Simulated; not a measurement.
# AgCrSe2, PBE0: a self-consistent calculation at fixed positions

Program: an electronic-structure code (development build), plane waves with its own PAW datasets. The cell matches entry 9012117 of the Crystallography Open Database, at 0.967 times its volume per atom.

## Input

Lengths are in Å, energies in eV and positions fractional. Keys for the starting density, mixing and convergence are left out.

```yaml
crystal:
  lattice:
    - [1.82002191, 1.05078589, 6.99152649]
    - [-1.82002191, 1.05078589, 6.99152649]
    - [0.0, -2.10158166, 6.99152649]
  atoms:
    - { symbol: Ag, position: [0.1529, 0.1529, 0.1529] }
    - { symbol: Cr, position: [0.0, 0.0, 0.0], spin: 3.0 }
    - { symbol: Se, position: [0.2694, 0.2694, 0.2694] }
    - { symbol: Se, position: [0.7335, 0.7335, 0.7335] }
kpoints:
  mp_grid: { grid: [6, 6, 6], shift: [0, 0, 0] }
magnetization:
  spin_polarized: true
scf:
  occupations: { method: cold, width: 0.1532 }
hamiltonian:
  pseudopotentials: { kind: paw }
  xc: pbe0
basis:
  ecutwfc: 420
```

## Result

- Free energy: -21913.3629 eV per cell, -5478.3407 eV per atom (its zero depends on the PAW datasets)
- Energy extrapolated to zero smearing: -21913.3629 eV per cell
- Valence electrons: 65
- k-points at the start of the run: 32
- Spin: collinear
- Total spin moment of the cell: about 3.0 μB

Electrons near each atom are the smooth valence density's integral over a sphere (radii in Å: Ag 1.40, Cr 1.40, Se 1.40). The spheres may overlap, only waves up to 11 Å⁻¹ are summed, and the values aren't ionic charges. The spin moments are the program's own, from other spheres that don't overlap.

| Atom | Electrons | Spin moment, μB |
|---|---|---|
| Ag 1 | 18.06 | -0.01 |
| Cr 2 | 13.35 | 2.94 |
| Se 3 | 15.24 | -0.11 |
| Se 4 | 15.22 | -0.07 |

Long-wave Fourier components of the smooth valence density, as its integral over the cell times exp(-iG·r), in electrons:

| h k l | d, Å | Re | Im |
|---|---|---|---|
| 1 1 1 | 6.992 | 5.71 | -4.71 |
| 2 2 2 | 3.496 | 3.73 | 7.93 |
| 0 0 1 | 3.117 | 14.5 | -10.6 |
| 0 1 0 | 3.117 | 14.5 | -10.6 |
| 1 0 0 | 3.117 | 14.5 | -10.6 |
| 0 1 1 | 3.019 | -16.4 | -11.5 |
| 1 0 1 | 3.019 | -16.4 | -11.5 |
| 1 1 0 | 3.019 | -16.4 | -11.5 |
| 1 1 2 | 2.702 | 18.0 | 6.88 |
| 1 2 1 | 2.702 | 18.0 | 6.88 |
| 2 1 1 | 2.702 | 18.0 | 6.88 |
| 1 2 2 | 2.520 | -1.05 | 11.4 |
| 2 1 2 | 2.520 | -1.05 | 11.4 |
| 2 2 1 | 2.520 | -1.05 | 11.4 |

This state isn't known to be the ground state.
